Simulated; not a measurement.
# Ge2Zn2P4, r2SCAN: a self-consistent calculation at fixed positions

Program: an electronic-structure code (development build), plane waves with its own PAW datasets. The cell matches entry 2310649 of the Crystallography Open Database, at 1.042 times its volume per atom.

## Input

Lengths are in Å, energies in eV and positions fractional. Keys for the starting density, mixing and convergence are left out.

```yaml
crystal:
  lattice:
    - [0.0, 5.535662, 0.0]
    - [5.535662, 0.0, 0.0]
    - [2.767831, 2.767831, -5.454554]
  atoms:
    - { symbol: Ge, position: [0.5, 0.5, 0.0] }
    - { symbol: Ge, position: [0.25, 0.75, 0.5] }
    - { symbol: Zn, position: [0.0, 0.0, 0.0] }
    - { symbol: Zn, position: [0.75, 0.25, 0.5] }
    - { symbol: P, position: [0.375, 0.389, 0.75] }
    - { symbol: P, position: [0.611, 0.125, 0.25] }
    - { symbol: P, position: [0.875, 0.861, 0.75] }
    - { symbol: P, position: [0.139, 0.625, 0.25] }
kpoints:
  mp_grid: { grid: [4, 4, 4], shift: [0.0, 0.0, 0.5] }
magnetization:
  spin_polarized: false
scf:
  occupations: { method: fermi_dirac, width: 0.0888 }
  lower_state_search: "off"
hamiltonian:
  pseudopotentials: { kind: paw }
  xc: r2scan
basis:
  ecutwfc: 500
```

## Result

- Free energy: -18295.9871 eV per cell, -2286.9984 eV per atom (its zero depends on the PAW datasets)
- Energy extrapolated to zero smearing: -18295.9871 eV per cell
- Valence electrons: 72
- k-points at the start of the run: 11
- Spin: not polarised

Electrons near each atom are the smooth valence density's integral over a sphere (radii in Å: Ge 1.40, Zn 1.40, P 1.39). The spheres may overlap, only waves up to 11 Å⁻¹ are summed, and the values aren't ionic charges.

| Atom | Electrons |
|---|---|
| Ge 1 | 13.18 |
| Ge 2 | 13.18 |
| Zn 3 | 11.37 |
| Zn 4 | 11.37 |
| P 5 | 4.61 |
| P 6 | 4.61 |
| P 7 | 4.61 |
| P 8 | 4.61 |

Long-wave Fourier components of the smooth valence density, as its integral over the cell times exp(-iG·r), in electrons:

| h k l | d, Å | Re | Im |
|---|---|---|---|
| 0 1 0 | 4.936 | -1.95 | 1.95 |
| 0 1 1 | 4.936 | -1.95 | -1.95 |
| 1 0 0 | 4.936 | -1.95 | -1.95 |
| 1 0 1 | 4.936 | -1.95 | 1.95 |
| 1 1 0 | 3.180 | 37.3 | 8.09 |
| 1 1 2 | 3.180 | 37.3 | -8.09 |
| 1 -1 1 | 3.180 | 37.3 | 8.09 |
| 1 -1 -1 | 3.180 | 37.3 | -8.09 |
| 0 1 2 | 3.039 | -0.91 | 0.91 |
| 0 1 -1 | 3.039 | -0.91 | -0.91 |
| 1 0 2 | 3.039 | -0.91 | -0.91 |
| 1 0 -1 | 3.039 | -0.91 | 0.91 |
| 0 2 1 | 2.768 | 28.7 | 0.00 |
| 2 0 1 | 2.768 | 28.7 | 0.00 |

This state isn't known to be the ground state.
